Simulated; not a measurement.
# Tm2Te6, PBE: a self-consistent calculation at fixed positions

Program: an electronic-structure code (development build), plane waves with its own PAW datasets. The cell matches entry 4110941 of the Crystallography Open Database, at 1.023 times its volume per atom.

## Input

Lengths are in Å, energies in eV and positions fractional. Keys for the starting density, mixing and convergence are left out.

```yaml
crystal:
  lattice:
    - [2.15195747, 12.68968785, 0.0]
    - [2.15195747, -12.68968785, 0.0]
    - [0.0, 0.0, -4.31257959]
  atoms:
    - { symbol: Tm, position: [0.17038, 0.82962, 0.75], spin: 2.0 }
    - { symbol: Tm, position: [0.82962, 0.17038, 0.25], spin: -2.0 }
    - { symbol: Te, position: [0.29432, 0.70568, 0.75] }
    - { symbol: Te, position: [0.70568, 0.29432, 0.25] }
    - { symbol: Te, position: [0.42792, 0.57208, 0.25] }
    - { symbol: Te, position: [0.57208, 0.42792, 0.75] }
    - { symbol: Te, position: [0.07205, 0.92795, 0.25] }
    - { symbol: Te, position: [0.92795, 0.07205, 0.75] }
kpoints:
  mp_grid: { grid: [4, 4, 4], shift: [0.0, 0.0, 0.0] }
magnetization:
  spin_polarized: true
scf:
  occupations: { method: tetrahedron }
hamiltonian:
  pseudopotentials: { kind: paw }
  xc: pbe
basis:
  ecutwfc: 420
```

## Result

- Free energy: -67709.2817 eV per cell, -8463.6602 eV per atom (its zero depends on the PAW datasets)
- Valence electrons: 142
- k-points at the start of the run: 21
- Spin: collinear
- Total spin moment of the cell: about 0.0 μB

Electrons near each atom are the smooth valence density's integral over a sphere (radii in Å: Tm 1.40, Te 1.40). The spheres may overlap, only waves up to 11 Å⁻¹ are summed, and the values aren't ionic charges. The spin moments are the program's own, from other spheres that don't overlap.

| Atom | Electrons | Spin moment, μB |
|---|---|---|
| Tm 1 | 20.77 | 1.47 |
| Tm 2 | 20.77 | -1.47 |
| Te 3 | 14.19 | -0.02 |
| Te 4 | 14.19 | 0.02 |
| Te 5 | 14.05 | -0.03 |
| Te 6 | 14.05 | 0.03 |
| Te 7 | 14.05 | 0.02 |
| Te 8 | 14.05 | -0.02 |

Long-wave Fourier components of the smooth valence density, as its integral over the cell times exp(-iG·r), in electrons:

| h k l | d, Å | Re | Im |
|---|---|---|---|
| 1 -1 0 | 12.690 | -12.3 | 0.00 |
| 2 -2 0 | 6.345 | -18.0 | 0.00 |
| 0 1 0 | 4.243 | 11.1 | 0.00 |
| 1 0 0 | 4.243 | 11.1 | 0.00 |
| 3 -3 0 | 4.230 | -4.17 | 0.00 |
| 1 -1 1 | 4.083 | 18.1 | 0.00 |
| 1 -1 -1 | 4.083 | -18.1 | 0.00 |
| 1 -2 0 | 3.836 | -18.5 | 0.00 |
| 2 -1 0 | 3.836 | -18.5 | 0.00 |
| 2 -2 1 | 3.567 | -11.8 | 0.00 |
| 2 -2 -1 | 3.567 | 11.8 | 0.00 |
| 2 -3 0 | 3.283 | -0.30 | 0.00 |
| 3 -2 0 | 3.283 | -0.30 | 0.00 |
| 4 -4 0 | 3.172 | -67.5 | 0.00 |

This state isn't known to be the ground state. An open f shell has many self-consistent states, and a run often ends in a higher one.
